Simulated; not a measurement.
# Pd3YbB, r2SCAN: a self-consistent calculation at fixed positions

Program: an electronic-structure code (development build), plane waves with its own PAW datasets. The cell is disordered. It was generated, and needn't be a real material.

## Input

Lengths are in Å, energies in eV and positions fractional. Keys for the starting density, mixing and convergence are left out.

```yaml
crystal:
  lattice:
    - [3.668139, 0.927954, -0.193202]
    - [0.016735, 4.294043, 0.130997]
    - [0.076274, 0.139273, 4.382283]
  atoms:
    - { symbol: Pd, position: [0.422245, 0.773292, 0.533953] }
    - { symbol: Pd, position: [0.891717, 0.706118, 0.178835] }
    - { symbol: Pd, position: [0.435638, 0.381658, 0.00534] }
    - { symbol: Yb, position: [0.819573, 0.197891, 0.528297] }
    - { symbol: B, position: [0.207887, 0.990273, 0.983972] }
kpoints:
  mp_grid: { grid: [5, 4, 4], shift: [0.0, 0.5, 0.0] }
magnetization:
  spin_polarized: false
scf:
  occupations: { method: fermi_dirac }
  lower_state_search: standard
hamiltonian:
  pseudopotentials: { kind: paw }
  xc: r2scan
basis:
  ecutwfc: 500
```

## Result

- Free energy: -34918.7675 eV per cell, -6983.7535 eV per atom (its zero depends on the PAW datasets)
- Energy extrapolated to zero smearing: -34918.6944 eV per cell
- Valence electrons: 81
- k-points at the start of the run: 40
- Spin: not polarised

Electrons near each atom are the smooth valence density's integral over a sphere (radii in Å: Pd 1.40, Yb 1.40, B 1.15). The spheres may overlap, only waves up to 11 Å⁻¹ are summed, and the values aren't ionic charges.

| Atom | Electrons |
|---|---|
| Pd 1 | 17.83 |
| Pd 2 | 17.94 |
| Pd 3 | 17.81 |
| Yb 4 | 22.58 |
| B 5 | 2.84 |

Long-wave Fourier components of the smooth valence density, as its integral over the cell times exp(-iG·r), in electrons:

| h k l | d, Å | Re | Im |
|---|---|---|---|
| 0 0 1 | 4.373 | -10.7 | -6.80 |
| 0 1 0 | 4.152 | -4.05 | -0.03 |
| 1 0 0 | 3.668 | -5.43 | 11.8 |
| 1 1 0 | 3.169 | 16.5 | 3.45 |
| 0 1 1 | 3.124 | -5.43 | 5.67 |
| 0 1 -1 | 2.910 | -25.1 | -3.43 |
| 1 0 -1 | 2.872 | -8.10 | -3.26 |
| 1 0 1 | 2.752 | 1.62 | -19.4 |
| 1 1 1 | 2.587 | -8.97 | 32.7 |
| 1 1 -1 | 2.545 | -24.8 | 11.0 |
| 1 -1 0 | 2.461 | -2.94 | 4.71 |
| 1 -1 -1 | 2.213 | 34.1 | -16.5 |
| 0 0 2 | 2.186 | 23.5 | -14.9 |
| 1 -1 1 | 2.083 | 12.8 | -26.4 |

This state isn't known to be the ground state.
